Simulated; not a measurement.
# Ag3Ta2Se8K2Cu, BLYP: a self-consistent calculation at fixed positions

Program: an electronic-structure code (development build), plane waves with its own PAW datasets. The cell is a crystal's, with a point defect. It was generated, and needn't be a real material.

## Input

Lengths are in Å, energies in eV and positions fractional. Keys for the starting density, mixing and convergence are left out.

```yaml
crystal:
  lattice:
    - [-7.722924, 0.032722, 0.374116]
    - [-0.274483, 0.073432, 5.483589]
    - [-0.177051, 9.515504, 2.863559]
  atoms:
    - { symbol: Ag, position: [0.735502, 0.810824, 0.213724] }
    - { symbol: Ag, position: [0.250083, 0.025312, 0.781572] }
    - { symbol: Ta, position: [0.743556, 0.296414, 0.222245] }
    - { symbol: Ta, position: [0.261351, 0.516931, 0.781674] }
    - { symbol: Se, position: [0.750471, 0.442827, 0.423791] }
    - { symbol: Se, position: [0.245504, 0.870506, 0.569939] }
    - { symbol: K, position: [0.752825, 0.828189, 0.635549] }
    - { symbol: K, position: [0.256382, 0.469453, 0.36639] }
    - { symbol: Se, position: [0.747676, 0.632135, 0.004553] }
    - { symbol: Se, position: [0.254597, 0.647014, 0.989438] }
    - { symbol: Ag, position: [0.00142, 0.385085, 0.999862] }
    - { symbol: Cu, position: [0.498429, 0.383155, 0.002443] }
    - { symbol: Se, position: [0.999528, 0.060468, 0.219074] }
    - { symbol: Se, position: [0.992813, 0.269745, 0.776348] }
    - { symbol: Se, position: [0.499483, 0.04539, 0.216419] }
    - { symbol: Se, position: [0.517506, 0.263747, 0.776191] }
kpoints:
  mp_grid: { grid: [3, 4, 2], shift: [0.0, 0.0, 0.0] }
magnetization:
  spin_polarized: false
scf:
  occupations: { method: fermi_dirac }
  lower_state_search: "off"
hamiltonian:
  pseudopotentials: { kind: paw }
  xc: blyp
basis:
  ecutwfc: 420
```

## Result

- Free energy: -96297.8653 eV per cell, -6018.6166 eV per atom (its zero depends on the PAW datasets)
- Energy extrapolated to zero smearing: -96297.8651 eV per cell
- Valence electrons: 248
- k-points at the start of the run: 14
- Spin: not polarised

Electrons near each atom are the smooth valence density's integral over a sphere (radii in Å: Ag 1.40, Ta 1.40, Se 1.40, K 1.40, Cu 1.40). The spheres may overlap, only waves up to 11 Å⁻¹ are summed, and the values aren't ionic charges.

| Atom | Electrons |
|---|---|
| Ag 1 | 18.72 |
| Ag 2 | 18.57 |
| Ta 3 | 11.69 |
| Ta 4 | 11.54 |
| Se 5 | 15.26 |
| Se 6 | 15.20 |
| K 7 | 7.79 |
| K 8 | 7.80 |
| Se 9 | 15.48 |
| Se 10 | 15.45 |
| Ag 11 | 18.57 |
| Cu 12 | 18.88 |
| Se 13 | 15.46 |
| Se 14 | 15.30 |
| Se 15 | 15.58 |
| Se 16 | 15.29 |

Long-wave Fourier components of the smooth valence density, as its integral over the cell times exp(-iG·r), in electrons:

| h k l | d, Å | Re | Im |
|---|---|---|---|
| 0 0 1 | 9.476 | 51.9 | 0.11 |
| 1 0 0 | 7.694 | -3.61 | 1.96 |
| 1 0 1 | 5.992 | 52.4 | 2.56 |
| 1 0 -1 | 5.954 | -57.1 | -1.35 |
| 0 1 1 | 5.285 | -18.3 | -22.1 |
| 0 1 0 | 5.213 | -17.1 | -23.7 |
| 0 0 2 | 4.738 | -22.6 | -1.13 |
| 1 1 1 | 4.567 | -2.05 | 17.6 |
| 1 1 0 | 4.513 | 3.88 | -17.5 |
| 0 1 2 | 4.186 | -43.7 | -5.42 |
| 1 -1 -1 | 4.172 | -1.33 | 16.5 |
| 1 -1 0 | 4.143 | -1.79 | -14.6 |
| 0 1 -1 | 4.081 | -40.3 | -5.48 |
| 1 0 2 | 4.046 | 12.7 | -1.98 |

This state isn't known to be the ground state.
